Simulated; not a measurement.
# CsSbF6, a composed functional: a self-consistent calculation at fixed positions

Program: an electronic-structure code (development build), plane waves with its own PAW datasets. The cell is strained, with displaced atoms. It was generated, and needn't be a real material.

## Input

Lengths are in Å, energies in eV and positions fractional. Keys for the starting density, mixing and convergence are left out.

```yaml
crystal:
  lattice:
    - [4.047143, 2.402927, 2.832731]
    - [-3.997593, 2.390569, 2.771858]
    - [0.014072, -4.519126, 2.574952]
  atoms:
    - { symbol: Cs, position: [0.507728, 0.493077, 0.504162] }
    - { symbol: Sb, position: [0.992173, 0.010757, 0.99413] }
    - { symbol: F, position: [0.211715, 0.284854, 0.914381] }
    - { symbol: F, position: [0.910584, 0.198736, 0.292976] }
    - { symbol: F, position: [0.284203, 0.912036, 0.204382] }
    - { symbol: F, position: [0.802321, 0.71884, 0.088268] }
    - { symbol: F, position: [0.067578, 0.79009, 0.723338] }
    - { symbol: F, position: [0.714197, 0.078642, 0.80747] }
kpoints:
  mp_grid: { grid: [4, 4, 4], shift: [0.5, 0.5, 0.0] }
magnetization:
  spin_polarized: false
scf:
  occupations: { method: methfessel_paxton, width: 0.0589 }
  lower_state_search: "off"
hamiltonian:
  pseudopotentials: { kind: paw }
  xc:
    exchange: { pbe: { weight: 1.0, kappa: 0.959, mu: 0.2402 } }
    correlation: { pbe: { weight: 1.0, beta: 0.0545 } }
basis:
  ecutwfc: 420
```

## Result

- Free energy: -17085.1250 eV per cell, -2135.6406 eV per atom (its zero depends on the PAW datasets)
- Energy extrapolated to zero smearing: -17085.1250 eV per cell
- Valence electrons: 66
- k-points at the start of the run: 32
- Spin: not polarised

Electrons near each atom are the smooth valence density's integral over a sphere (radii in Å: Cs 1.40, Sb 1.40, F 0.96). The spheres may overlap, only waves up to 11 Å⁻¹ are summed, and the values aren't ionic charges.

| Atom | Electrons |
|---|---|
| Cs 1 | 6.69 |
| Sb 2 | 14.41 |
| F 3 | 6.71 |
| F 4 | 6.76 |
| F 5 | 6.70 |
| F 6 | 6.72 |
| F 7 | 6.77 |
| F 8 | 6.80 |

Long-wave Fourier components of the smooth valence density, as its integral over the cell times exp(-iG·r), in electrons:

| h k l | d, Å | Re | Im |
|---|---|---|---|
| 1 0 0 | 5.422 | 18.1 | 1.46 |
| 0 1 0 | 5.343 | 18.1 | -0.49 |
| 0 0 1 | 5.108 | 18.2 | 0.40 |
| 1 -1 0 | 4.022 | 15.0 | 0.48 |
| 1 0 -1 | 3.999 | 14.4 | -0.37 |
| 0 1 -1 | 3.991 | 14.8 | 0.11 |
| 1 1 0 | 3.621 | 13.9 | 1.44 |
| 1 0 1 | 3.489 | 13.6 | 0.52 |
| 0 1 1 | 3.452 | 14.4 | -0.18 |
| 1 1 -1 | 3.258 | 12.9 | 1.66 |
| 1 -1 1 | 3.172 | 12.2 | 1.99 |
| 1 -1 -1 | 3.148 | 12.0 | -0.15 |
| 1 1 1 | 2.722 | -19.9 | 0.34 |
| 2 0 0 | 2.711 | -2.06 | 2.01 |

This state isn't known to be the ground state.
